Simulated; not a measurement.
# F8Ag2Na2, PBE: a self-consistent calculation at fixed positions

Program: an electronic-structure code (development build), plane waves with its own PAW datasets. The cell is strained, with displaced atoms. It was generated, and needn't be a real material.

## Input

Lengths are in Å, energies in eV and positions fractional. Keys for the starting density, mixing and convergence are left out.

```yaml
crystal:
  lattice:
    - [0.135452, 5.707749, 0.064363]
    - [5.659839, 0.135452, 0.039331]
    - [2.860161, 2.860258, -5.422924]
  atoms:
    - { symbol: F, position: [0.794635, 0.28107, 0.7385] }
    - { symbol: F, position: [0.320888, 0.47243, 0.759298] }
    - { symbol: F, position: [0.462571, 0.932257, 0.741506] }
    - { symbol: F, position: [0.950073, 0.77171, 0.769546] }
    - { symbol: F, position: [0.707277, 0.552661, 0.226426] }
    - { symbol: F, position: [0.17316, 0.688086, 0.263416] }
    - { symbol: F, position: [0.068004, 0.215457, 0.247152] }
    - { symbol: F, position: [0.549755, 0.049101, 0.248892] }
    - { symbol: Ag, position: [0.484863, 0.979584, 0.999866] }
    - { symbol: Ag, position: [0.016604, 0.513557, 0.00243] }
    - { symbol: Na, position: [0.226406, 0.22255, 0.500972] }
    - { symbol: Na, position: [0.729787, 0.744681, 0.500948] }
kpoints:
  mp_grid: { grid: [4, 4, 4], shift: [0.0, 0.0, 0.5] }
magnetization:
  spin_polarized: false
scf:
  occupations: { method: fermi_dirac }
  lower_state_search: "off"
hamiltonian:
  pseudopotentials: { kind: paw }
  xc: pbe
basis:
  ecutwfc: 420
```

## Result

- Free energy: -24618.4724 eV per cell, -2051.5394 eV per atom (its zero depends on the PAW datasets)
- Energy extrapolated to zero smearing: -24618.4659 eV per cell
- Valence electrons: 112
- k-points at the start of the run: 32
- Spin: not polarised

Electrons near each atom are the smooth valence density's integral over a sphere (radii in Å: F 0.96, Ag 1.40, Na 1.40). The spheres may overlap, only waves up to 11 Å⁻¹ are summed, and the values aren't ionic charges.

| Atom | Electrons |
|---|---|
| F 1 | 6.61 |
| F 2 | 6.69 |
| F 3 | 6.66 |
| F 4 | 6.74 |
| F 5 | 6.70 |
| F 6 | 6.62 |
| F 7 | 6.69 |
| F 8 | 6.62 |
| Ag 9 | 18.11 |
| Ag 10 | 18.96 |
| Na 11 | 8.24 |
| Na 12 | 8.25 |

Long-wave Fourier components of the smooth valence density, as the integral over the cell of the density times exp(-iG·r), in electrons:

| h k l | d, Å | Re | Im |
|---|---|---|---|
| 0 0 1 | 5.473 | 17.7 | -0.16 |
| 1 0 0 | 5.103 | 0.02 | -2.45 |
| 0 1 0 | 5.051 | -0.90 | 4.88 |
| 1 0 1 | 5.012 | -0.95 | -4.73 |
| 0 1 1 | 4.998 | -4.07 | 4.27 |
| 1 1 1 | 4.114 | -24.4 | 7.22 |
| 1 -1 0 | 3.923 | -25.3 | 1.74 |
| 1 1 0 | 3.329 | -40.7 | -2.33 |
| 1 1 2 | 3.249 | -42.6 | -4.14 |
| 1 -1 -1 | 3.198 | -35.6 | -0.34 |
| 1 -1 1 | 3.179 | -38.9 | -1.28 |
| 1 0 -1 | 3.105 | 1.09 | 0.35 |
| 0 1 -1 | 3.084 | -0.39 | 2.96 |
| 0 1 2 | 3.048 | -0.03 | 2.44 |

This state isn't known to be the ground state.
